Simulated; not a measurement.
# Ni2Sr6O2, r2SCAN: a self-consistent calculation at fixed positions

Program: an electronic-structure code (development build), plane waves with its own PAW datasets. The cell is a known structure type with other elements put in, at an estimated volume. It was generated, and needn't be a real material.

## Input

Lengths are in Å, energies in eV and positions fractional. Keys for the starting density, mixing and convergence are left out.

```yaml
crystal:
  lattice:
    - [4.95308914, 0.0, 4.95308914]
    - [0.0, 4.95308914, 0.0]
    - [4.95308914, 0.0, -4.95308914]
  atoms:
    - { symbol: Ni, position: [0.0, 0.5, 0.5], spin: 2.0 }
    - { symbol: Ni, position: [0.5, 0.5, 0.0], spin: -2.0 }
    - { symbol: Sr, position: [0.25, 0.0, 0.25] }
    - { symbol: Sr, position: [0.75, 0.0, 0.75] }
    - { symbol: Sr, position: [0.0, 0.5, 0.0] }
    - { symbol: Sr, position: [0.5, 0.5, 0.5] }
    - { symbol: Sr, position: [0.25, 0.0, 0.75] }
    - { symbol: Sr, position: [0.75, 0.0, 0.25] }
    - { symbol: O, position: [0.0, 0.0, 0.0] }
    - { symbol: O, position: [0.5, 0.0, 0.5] }
kpoints:
  mp_grid: { grid: [3, 4, 3], shift: [0.0, 0.5, 0.0] }
magnetization:
  spin_polarized: true
scf:
  occupations: { method: fermi_dirac }
hamiltonian:
  pseudopotentials: { kind: paw }
  xc: r2scan
basis:
  ecutwfc: 500
```

## Result

- Free energy: -34162.8102 eV per cell, -3416.2810 eV per atom (its zero depends on the PAW datasets)
- Energy extrapolated to zero smearing: -34162.7318 eV per cell
- Valence electrons: 108
- k-points at the start of the run: 6
- Spin: collinear, with every site's spin moment under 0.01 μB

Electrons near each atom are the smooth valence density's integral over a sphere (radii in Å: Ni 1.38, Sr 1.40, O 0.95). The spheres may overlap, only waves up to 11 Å⁻¹ are summed, and the values aren't ionic charges.

| Atom | Electrons |
|---|---|
| Ni 1 | 17.25 |
| Ni 2 | 17.25 |
| Sr 3 | 8.12 |
| Sr 4 | 8.12 |
| Sr 5 | 8.13 |
| Sr 6 | 8.13 |
| Sr 7 | 8.12 |
| Sr 8 | 8.12 |
| O 9 | 5.74 |
| O 10 | 5.74 |

Long-wave Fourier components of the smooth valence density, as its integral over the cell times exp(-iG·r), in electrons:

| h k l | d, Å | Re | Im |
|---|---|---|---|
| 0 1 0 | 4.953 | -7.31 | 0.00 |
| 1 0 1 | 4.953 | -7.33 | 0.00 |
| 1 0 -1 | 4.953 | -7.33 | 0.00 |
| 0 0 2 | 3.502 | 28.4 | 0.00 |
| 1 1 1 | 3.502 | 28.3 | 0.00 |
| 1 1 -1 | 3.502 | 28.3 | 0.00 |
| 1 -1 1 | 3.502 | 28.3 | 0.00 |
| 1 -1 -1 | 3.502 | 28.3 | 0.00 |
| 2 0 0 | 3.502 | 28.4 | 0.00 |
| 0 1 2 | 2.860 | -43.6 | 0.00 |
| 0 1 -2 | 2.860 | -43.6 | 0.00 |
| 2 1 0 | 2.860 | -43.6 | 0.00 |
| 2 -1 0 | 2.860 | -43.6 | 0.00 |
| 0 2 0 | 2.477 | 54.1 | 0.00 |

This state isn't known to be the ground state.
